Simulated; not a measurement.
# Ga6La2Pd4, r2SCAN: a self-consistent calculation at fixed positions

Program: an electronic-structure code (development build), plane waves with its own PAW datasets. The cell is a slab in vacuum. It was generated, and needn't be a real material.

## Input

Lengths are in Å, energies in eV and positions fractional. Keys for the starting density, mixing and convergence are left out.

```yaml
crystal:
  lattice:
    - [4.395907, 0.0, 0.0]
    - [0.036319, -5.638688, 0.0]
    - [0.0, 0.0, 20.84893]
  atoms:
    - { symbol: Ga, position: [0.489579, 0.695692, 0.160859] }
    - { symbol: Ga, position: [0.512917, 0.136606, 0.387307] }
    - { symbol: Ga, position: [0.558958, 0.158326, 0.151834] }
    - { symbol: Ga, position: [0.533895, 0.65705, 0.389091] }
    - { symbol: Ga, position: [0.526661, 0.421589, 0.039981] }
    - { symbol: Ga, position: [0.541922, 0.951191, 0.266339] }
    - { symbol: La, position: [0.00885, 0.939724, 0.039316] }
    - { symbol: La, position: [0.987524, 0.397207, 0.279037] }
    - { symbol: Pd, position: [0.989776, 0.438992, 0.132074] }
    - { symbol: Pd, position: [0.009439, 0.934138, 0.342338] }
    - { symbol: Pd, position: [0.998796, 0.899182, 0.186311] }
    - { symbol: Pd, position: [0.972274, 0.382356, 0.422753] }
kpoints:
  mp_grid: { grid: [4, 3, 1], shift: [0.0, 0.0, 0.0] }
magnetization:
  spin_polarized: false
scf:
  occupations: { method: fermi_dirac }
  lower_state_search: "off"
hamiltonian:
  pseudopotentials: { kind: paw }
  xc: r2scan
basis:
  ecutwfc: 500
```

## Result

- Free energy: -63218.5540 eV per cell, -5268.2128 eV per atom (its zero depends on the PAW datasets)
- Energy extrapolated to zero smearing: -63218.4430 eV per cell
- Valence electrons: 172
- k-points at the start of the run: 7
- Spin: not polarised

Electrons near each atom are the smooth valence density's integral over a sphere (radii in Å: Ga 1.40, La 1.40, Pd 1.40). The spheres may overlap, only waves up to 11 Å⁻¹ are summed, and the values aren't ionic charges.

| Atom | Electrons |
|---|---|
| Ga 1 | 12.18 |
| Ga 2 | 12.00 |
| Ga 3 | 12.14 |
| Ga 4 | 11.86 |
| Ga 5 | 11.80 |
| Ga 6 | 12.14 |
| La 7 | 8.10 |
| La 8 | 8.16 |
| Pd 9 | 17.34 |
| Pd 10 | 17.32 |
| Pd 11 | 17.47 |
| Pd 12 | 17.21 |

Long-wave Fourier components of the smooth valence density, as its integral over the cell times exp(-iG·r), in electrons:

| h k l | d, Å | Re | Im |
|---|---|---|---|
| 0 0 1 | 20.849 | 7.64 | -120 |
| 0 0 2 | 10.425 | -18.0 | -2.68 |
| 0 0 3 | 6.950 | -1.97 | -43.8 |
| 0 1 0 | 5.639 | 6.18 | -2.68 |
| 0 1 1 | 5.443 | -0.29 | -11.5 |
| 0 1 -1 | 5.443 | -9.49 | 17.1 |
| 0 0 4 | 5.212 | -43.0 | 19.1 |
| 0 1 2 | 4.960 | -24.4 | -7.63 |
| 0 1 -2 | 4.960 | -30.6 | -25.9 |
| 1 0 0 | 4.396 | 8.01 | 13.8 |
| 0 1 3 | 4.379 | -6.68 | 25.3 |
| 0 1 -3 | 4.379 | 27.9 | -27.7 |
| 1 0 1 | 4.301 | 4.57 | -7.63 |
| 1 0 -1 | 4.301 | -14.3 | 6.43 |

This state isn't known to be the ground state.
